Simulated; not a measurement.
# O6Li6Te, r2SCAN: a self-consistent calculation at fixed positions

Program: an electronic-structure code (development build), plane waves with its own PAW datasets. The cell matches entry 1536623 of the Crystallography Open Database, at 1.022 times its volume per atom.

## Input

Lengths are in Å, energies in eV and positions fractional. Keys for the starting density, mixing and convergence are left out.

```yaml
crystal:
  lattice:
    - [3.98940755, 2.30328734, 2.33873911]
    - [-3.98940755, 2.30328734, 2.33873911]
    - [0.0, -4.60657468, 2.33873911]
  atoms:
    - { symbol: O, position: [0.9366, 0.2212, 0.3198] }
    - { symbol: O, position: [0.3198, 0.9366, 0.2212] }
    - { symbol: O, position: [0.2212, 0.3198, 0.9366] }
    - { symbol: O, position: [0.0634, 0.7788, 0.6802] }
    - { symbol: O, position: [0.6802, 0.0634, 0.7788] }
    - { symbol: O, position: [0.7788, 0.6802, 0.0634] }
    - { symbol: Li, position: [0.5912, 0.2941, 0.0876] }
    - { symbol: Li, position: [0.0876, 0.5912, 0.2941] }
    - { symbol: Li, position: [0.2941, 0.0876, 0.5912] }
    - { symbol: Li, position: [0.4088, 0.7059, 0.9124] }
    - { symbol: Li, position: [0.9124, 0.4088, 0.7059] }
    - { symbol: Li, position: [0.7059, 0.9124, 0.4088] }
    - { symbol: Te, position: [0.0, 0.0, 0.0] }
kpoints:
  mp_grid: { grid: [4, 4, 4], shift: [0.0, 0.0, 0.0] }
magnetization:
  spin_polarized: false
scf:
  occupations: { method: fermi_dirac, width: 0.0152 }
  lower_state_search: "off"
hamiltonian:
  pseudopotentials: { kind: paw }
  xc: r2scan
basis:
  ecutwfc: 500
```

## Result

- Free energy: -11646.9763 eV per cell, -895.9213 eV per atom (its zero depends on the PAW datasets)
- Energy extrapolated to zero smearing: -11646.9763 eV per cell
- Valence electrons: 70
- k-points at the start of the run: 14
- Spin: not polarised

Electrons near each atom are the smooth valence density's integral over a sphere (radii in Å: O 0.95, Li 1.40, Te 1.40). The spheres may overlap, only waves up to 11 Å⁻¹ are summed, and the values aren't ionic charges.

| Atom | Electrons |
|---|---|
| O 1 | 5.79 |
| O 2 | 5.79 |
| O 3 | 5.79 |
| O 4 | 5.79 |
| O 5 | 5.79 |
| O 6 | 5.79 |
| Li 7 | 3.45 |
| Li 8 | 3.45 |
| Li 9 | 3.45 |
| Li 10 | 3.45 |
| Li 11 | 3.45 |
| Li 12 | 3.45 |
| Te 13 | 15.25 |

Long-wave Fourier components of the smooth valence density, as its integral over the cell times exp(-iG·r), in electrons:

| h k l | d, Å | Re | Im |
|---|---|---|---|
| 0 0 1 | 4.923 | 18.8 | 0.00 |
| 0 1 0 | 4.923 | 18.8 | 0.00 |
| 1 0 0 | 4.923 | 18.8 | 0.00 |
| 0 1 -1 | 3.989 | 5.06 | 0.00 |
| 1 0 -1 | 3.989 | 5.06 | 0.00 |
| 1 -1 0 | 3.989 | 5.06 | 0.00 |
| 0 1 1 | 3.128 | 3.34 | 0.00 |
| 1 0 1 | 3.128 | 3.34 | 0.00 |
| 1 1 0 | 3.128 | 3.34 | 0.00 |
| 1 1 -1 | 3.099 | 15.2 | 0.00 |
| 1 -1 1 | 3.099 | 15.2 | 0.00 |
| 1 -1 -1 | 3.099 | 15.2 | 0.00 |
| 0 0 2 | 2.462 | 0.75 | 0.00 |
| 0 2 0 | 2.462 | 0.75 | 0.00 |

This state isn't known to be the ground state.
